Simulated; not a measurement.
# Fe2O6La2, PBE +U: a self-consistent calculation at fixed positions

Program: an electronic-structure code (development build), plane waves with its own PAW datasets. The cell matches entry 1542144 of the Crystallography Open Database, at 0.986 times its volume per atom.

## Input

Lengths are in Å, energies in eV and positions fractional. Keys for the starting density, mixing and convergence are left out.

```yaml
crystal:
  lattice:
    - [3.87134723, 0.0, 3.87134723]
    - [0.0, 3.87134723, 0.0]
    - [3.87134723, 0.0, -3.87134723]
  atoms:
    - { symbol: Fe, position: [0.0, 0.5, 0.5], spin: 4.0 }
    - { symbol: Fe, position: [0.5, 0.5, 0.0], spin: -4.0 }
    - { symbol: O, position: [0.25, 0.5, 0.25], spin: 0.0 }
    - { symbol: O, position: [0.75, 0.5, 0.75], spin: 0.0 }
    - { symbol: O, position: [0.25, 0.5, 0.75], spin: 0.0 }
    - { symbol: O, position: [0.75, 0.5, 0.25], spin: 0.0 }
    - { symbol: O, position: [0.0, 0.0, 0.5], spin: 0.0 }
    - { symbol: O, position: [0.5, 0.0, 0.0], spin: 0.0 }
    - { symbol: La, position: [0.0, 0.0, 0.0], spin: 0.0 }
    - { symbol: La, position: [0.5, 0.0, 0.5], spin: 0.0 }
kpoints:
  mp_grid: { grid: [4, 5, 4], shift: [0.5, 0.5, 0.5] }
magnetization:
  spin_polarized: true
scf:
  occupations: { method: cold, width: 0.0802 }
hamiltonian:
  pseudopotentials: { kind: paw }
  xc: pbe
  hubbard:
    projectors: all-electron-ortho-atomic
    sites: [{ species: Fe, l: d, u_eff: 3.84 }]
basis:
  ecutwfc: 420
```

## Result

- Free energy: -24870.4204 eV per cell, -2487.0420 eV per atom (its zero depends on the PAW datasets)
- Energy extrapolated to zero smearing: -24870.4204 eV per cell
- Valence electrons: 90
- k-points at the start of the run: 9
- Spin: collinear
- Total spin moment of the cell: about 0.0 μB

Electrons near each atom are the smooth valence density's integral over a sphere (radii in Å: Fe 1.40, O 0.95, La 1.40). The spheres may overlap, only waves up to 11 Å⁻¹ are summed, and the values aren't ionic charges. The spin moments are the program's own, from other spheres that don't overlap.

| Atom | Electrons | Spin moment, μB |
|---|---|---|
| Fe 1 | 16.57 | 3.77 |
| Fe 2 | 16.57 | -3.77 |
| O 3 | 5.75 | 0.00 |
| O 4 | 5.75 | 0.00 |
| O 5 | 5.75 | 0.00 |
| O 6 | 5.75 | 0.00 |
| O 7 | 5.76 | 0.17 |
| O 8 | 5.76 | -0.17 |
| La 9 | 8.09 | 0.00 |
| La 10 | 8.09 | 0.00 |

Long-wave Fourier components of the smooth valence density, as the integral over the cell of the density times exp(-iG·r), in electrons:

| h k l | d, Å | Re | Im |
|---|---|---|---|
| 0 1 0 | 3.871 | -24.1 | 0.00 |
| 1 0 1 | 3.871 | -24.1 | 0.00 |
| 1 0 -1 | 3.871 | -24.1 | 0.00 |
| 0 0 2 | 2.737 | 19.5 | 0.00 |
| 1 1 1 | 2.737 | 19.5 | 0.00 |
| 1 1 -1 | 2.737 | 19.5 | 0.00 |
| 1 -1 1 | 2.737 | 19.5 | 0.00 |
| 1 -1 -1 | 2.737 | 19.5 | 0.00 |
| 2 0 0 | 2.737 | 19.5 | 0.00 |
| 0 1 2 | 2.235 | 6.86 | 0.00 |
| 0 1 -2 | 2.235 | 6.86 | 0.00 |
| 2 1 0 | 2.235 | 6.86 | 0.00 |
| 2 -1 0 | 2.235 | 6.86 | 0.00 |
| 0 2 0 | 1.936 | 36.0 | 0.00 |

This state isn't known to be the ground state.
